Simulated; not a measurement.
# IYbBi2O4, PBE: a self-consistent calculation at fixed positions

Program: an electronic-structure code (development build), plane waves with its own PAW datasets. The cell matches entry 1526555 of the Crystallography Open Database, at 1.003 times its volume per atom.

## Input

Lengths are in Å, energies in eV and positions fractional. Keys for the starting density, mixing and convergence are left out.

```yaml
crystal:
  lattice:
    - [3.879157, 0.0, 0.0]
    - [0.0, 3.879157, 0.0]
    - [0.0, 0.0, 9.558242]
  atoms:
    - { symbol: I, position: [0.0, 0.0, 0.5] }
    - { symbol: Yb, position: [0.0, 0.0, 0.0] }
    - { symbol: Bi, position: [0.5, 0.5, 0.7429] }
    - { symbol: Bi, position: [0.5, 0.5, 0.2571] }
    - { symbol: O, position: [0.5, 0.0, 0.862] }
    - { symbol: O, position: [0.0, 0.5, 0.862] }
    - { symbol: O, position: [0.5, 0.0, 0.138] }
    - { symbol: O, position: [0.0, 0.5, 0.138] }
kpoints:
  mp_grid: { grid: [5, 5, 2], shift: [0.5, 0.5, 0.5] }
magnetization:
  spin_polarized: false
scf:
  occupations: { method: fermi_dirac }
  lower_state_search: "off"
hamiltonian:
  pseudopotentials: { kind: paw }
  xc: pbe
basis:
  ecutwfc: 420
```

## Result

- Free energy: -48374.3898 eV per cell, -6046.7987 eV per atom (its zero depends on the PAW datasets)
- Energy extrapolated to zero smearing: -48374.2566 eV per cell
- Valence electrons: 95
- k-points at the start of the run: 6
- Spin: not polarised

Electrons near each atom are the smooth valence density's integral over a sphere (radii in Å: I 1.40, Yb 1.40, Bi 1.40, O 0.95). The spheres may overlap, only waves up to 11 Å⁻¹ are summed, and the values aren't ionic charges.

| Atom | Electrons |
|---|---|
| I 1 | 15.13 |
| Yb 2 | 22.09 |
| Bi 3 | 12.73 |
| Bi 4 | 12.73 |
| O 5 | 5.68 |
| O 6 | 5.68 |
| O 7 | 5.68 |
| O 8 | 5.68 |

Long-wave Fourier components of the smooth valence density, as its integral over the cell times exp(-iG·r), in electrons:

| h k l | d, Å | Re | Im |
|---|---|---|---|
| 0 0 1 | 9.558 | 20.7 | 0.00 |
| 0 0 2 | 4.779 | 7.96 | 0.00 |
| 0 1 0 | 3.879 | 11.3 | 0.00 |
| 1 0 0 | 3.879 | 11.3 | 0.00 |
| 0 1 1 | 3.594 | 7.31 | 0.00 |
| 0 1 -1 | 3.594 | 7.31 | 0.00 |
| 1 0 1 | 3.594 | 7.31 | 0.00 |
| 1 0 -1 | 3.594 | 7.31 | 0.00 |
| 0 0 3 | 3.186 | -7.52 | 0.00 |
| 0 1 2 | 3.012 | 42.3 | 0.00 |
| 0 1 -2 | 3.012 | 42.3 | 0.00 |
| 1 0 2 | 3.012 | 42.3 | 0.00 |
| 1 0 -2 | 3.012 | 42.3 | 0.00 |
| 1 1 0 | 2.743 | 21.9 | 0.00 |

This state isn't known to be the ground state.
